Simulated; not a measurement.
# La4F12, a composed functional: a self-consistent calculation at fixed positions

Program: an electronic-structure code (development build), plane waves with its own PAW datasets. The cell is a slab in vacuum. It was generated, and needn't be a real material.

## Input

Lengths are in Å, energies in eV and positions fractional. Keys for the starting density, mixing and convergence are left out.

```yaml
crystal:
  lattice:
    - [4.061962, 0.0, 0.0]
    - [2.066312, 3.580093, 0.0]
    - [0.0, 0.0, 31.07576061]
  atoms:
    - { symbol: La, position: [0.381391, 0.273713, 0.32154992] }
    - { symbol: La, position: [0.370075, 0.269713, 0.55907334] }
    - { symbol: La, position: [0.693907, 0.636614, 0.43539732] }
    - { symbol: La, position: [0.679368, 0.639794, 0.67748688] }
    - { symbol: F, position: [0.982595, 0.008077, 0.32287994] }
    - { symbol: F, position: [0.063515, 0.923253, 0.56388769] }
    - { symbol: F, position: [0.014309, 0.972243, 0.44443978] }
    - { symbol: F, position: [0.059882, 0.977779, 0.68115588] }
    - { symbol: F, position: [0.324392, 0.250048, 0.40437306] }
    - { symbol: F, position: [0.356814, 0.246968, 0.63588088] }
    - { symbol: F, position: [0.693958, 0.600873, 0.27352508] }
    - { symbol: F, position: [0.710505, 0.603363, 0.51865421] }
    - { symbol: F, position: [0.38403, 0.337667, 0.48241998] }
    - { symbol: F, position: [0.384563, 0.244802, 0.72647492] }
    - { symbol: F, position: [0.622899, 0.723117, 0.36171406] }
    - { symbol: F, position: [0.752701, 0.589553, 0.60811899] }
kpoints:
  mp_grid: { grid: [5, 5, 1], shift: [0.0, 0.5, 0.0] }
magnetization:
  spin_polarized: false
scf:
  occupations: { method: cold, width: 0.0145 }
  lower_state_search: "off"
hamiltonian:
  pseudopotentials: { kind: paw }
  xc: { exchange: r2scan, correlation: pbesol }
efield:
  axis: 3
  dipole_correction: true
basis:
  ecutwfc: 500
```

## Result

- Free energy: -34868.2548 eV per cell, -2179.2659 eV per atom (its zero depends on the PAW datasets)
- Energy extrapolated to zero smearing: -34868.2551 eV per cell
- Valence electrons: 128
- k-points at the start of the run: 13
- Spin: not polarised

Electrons near each atom are the smooth valence density's integral over a sphere (radii in Å: La 1.40, F 0.96). The spheres may overlap, only waves up to 11 Å⁻¹ are summed, and the values aren't ionic charges.

| Atom | Electrons |
|---|---|
| La 1 | 8.11 |
| La 2 | 8.07 |
| La 3 | 8.11 |
| La 4 | 8.15 |
| F 5 | 6.84 |
| F 6 | 6.81 |
| F 7 | 6.81 |
| F 8 | 6.82 |
| F 9 | 6.80 |
| F 10 | 6.78 |
| F 11 | 6.70 |
| F 12 | 6.76 |
| F 13 | 6.77 |
| F 14 | 6.69 |
| F 15 | 6.81 |
| F 16 | 6.81 |

Long-wave Fourier components of the smooth valence density, as its integral over the cell times exp(-iG·r), in electrons:

| h k l | d, Å | Re | Im |
|---|---|---|---|
| 0 0 1 | 31.076 | -84.8 | 0.54 |
| 0 0 2 | 15.538 | 5.49 | -0.38 |
| 0 0 3 | 10.359 | 28.1 | -0.43 |
| 0 0 4 | 7.769 | -6.36 | 1.32 |
| 0 0 5 | 6.215 | -15.1 | -1.85 |
| 0 0 6 | 5.179 | 4.63 | 2.08 |
| 0 0 7 | 4.439 | 15.0 | -1.88 |
| 0 0 8 | 3.885 | -17.3 | 0.68 |
| 0 1 0 | 3.580 | -3.52 | -4.84 |
| 0 1 1 | 3.557 | 8.79 | 3.79 |
| 0 1 -1 | 3.557 | -2.82 | 0.85 |
| 1 1 0 | 3.548 | -13.1 | -5.65 |
| 1 1 1 | 3.525 | 3.41 | 0.44 |
| 1 1 -1 | 3.525 | 12.2 | 4.41 |

This state isn't known to be the ground state.
